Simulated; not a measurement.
# Hf2Ni4Sn2, LDA: a self-consistent calculation at fixed positions

Program: an electronic-structure code (development build), plane waves with its own PAW datasets. The cell is strained, with displaced atoms. It was generated, and needn't be a real material.

## Input

Lengths are in Å, energies in eV and positions fractional. Keys for the starting density, mixing and convergence are left out.

```yaml
crystal:
  lattice:
    - [-3.142826, -0.003004, 3.172256]
    - [3.142403, -0.012601, 3.171832]
    - [-0.009598, 6.255893, -0.015605]
  atoms:
    - { symbol: Hf, position: [0.979211, 0.981539, 0.507489] }
    - { symbol: Hf, position: [0.526892, 0.52994, 0.002266] }
    - { symbol: Ni, position: [0.994141, 0.501183, 0.241971] }
    - { symbol: Ni, position: [0.486204, 0.010419, 0.757575] }
    - { symbol: Ni, position: [0.994118, 0.504648, 0.739585] }
    - { symbol: Ni, position: [0.478148, 0.014007, 0.228443] }
    - { symbol: Sn, position: [0.983076, 0.994981, 0.998647] }
    - { symbol: Sn, position: [0.49958, 0.515178, 0.51297] }
kpoints:
  mp_grid: { grid: [4, 4, 3], shift: [0.0, 0.0, 0.0] }
magnetization:
  spin_polarized: false
scf:
  occupations: { method: fermi_dirac }
  lower_state_search: "off"
hamiltonian:
  pseudopotentials: { kind: paw }
  xc: lda
basis:
  ecutwfc: 420
```

## Result

- Free energy: -65809.9935 eV per cell, -8226.2492 eV per atom (its zero depends on the PAW datasets)
- Energy extrapolated to zero smearing: -65809.9305 eV per cell
- Valence electrons: 152
- k-points at the start of the run: 26
- Spin: not polarised

Electrons near each atom are the smooth valence density's integral over a sphere (radii in Å: Hf 1.40, Ni 1.38, Sn 1.40). The spheres may overlap, only waves up to 11 Å⁻¹ are summed, and the values aren't ionic charges.

| Atom | Electrons |
|---|---|
| Hf 1 | 24.04 |
| Hf 2 | 24.15 |
| Ni 3 | 17.83 |
| Ni 4 | 17.87 |
| Ni 5 | 17.92 |
| Ni 6 | 17.81 |
| Sn 7 | 12.54 |
| Sn 8 | 12.48 |

Long-wave Fourier components of the smooth valence density, as the integral over the cell of the density times exp(-iG·r), in electrons:

| h k l | d, Å | Re | Im |
|---|---|---|---|
| 0 0 1 | 6.256 | 2.89 | 1.97 |
| 1 0 0 | 4.465 | 0.24 | 5.10 |
| 0 1 0 | 4.465 | 0.18 | 5.97 |
| 0 1 -1 | 3.644 | -15.8 | -0.12 |
| 1 0 -1 | 3.637 | -21.7 | 1.16 |
| 1 0 1 | 3.632 | -23.3 | 1.72 |
| 0 1 1 | 3.624 | -17.3 | 1.21 |
| 1 1 0 | 3.172 | -4.76 | -3.05 |
| 1 -1 0 | 3.143 | -2.58 | -4.75 |
| 0 0 2 | 3.128 | -2.56 | -9.11 |
| 1 1 -1 | 2.835 | -1.88 | -9.40 |
| 1 1 1 | 2.824 | -3.65 | -7.14 |
| 1 -1 1 | 2.812 | -2.81 | 0.41 |
| 1 -1 -1 | 2.805 | -1.38 | -1.54 |

This state isn't known to be the ground state. Spin polarisation was switched off, and a magnetic state may lie much lower.
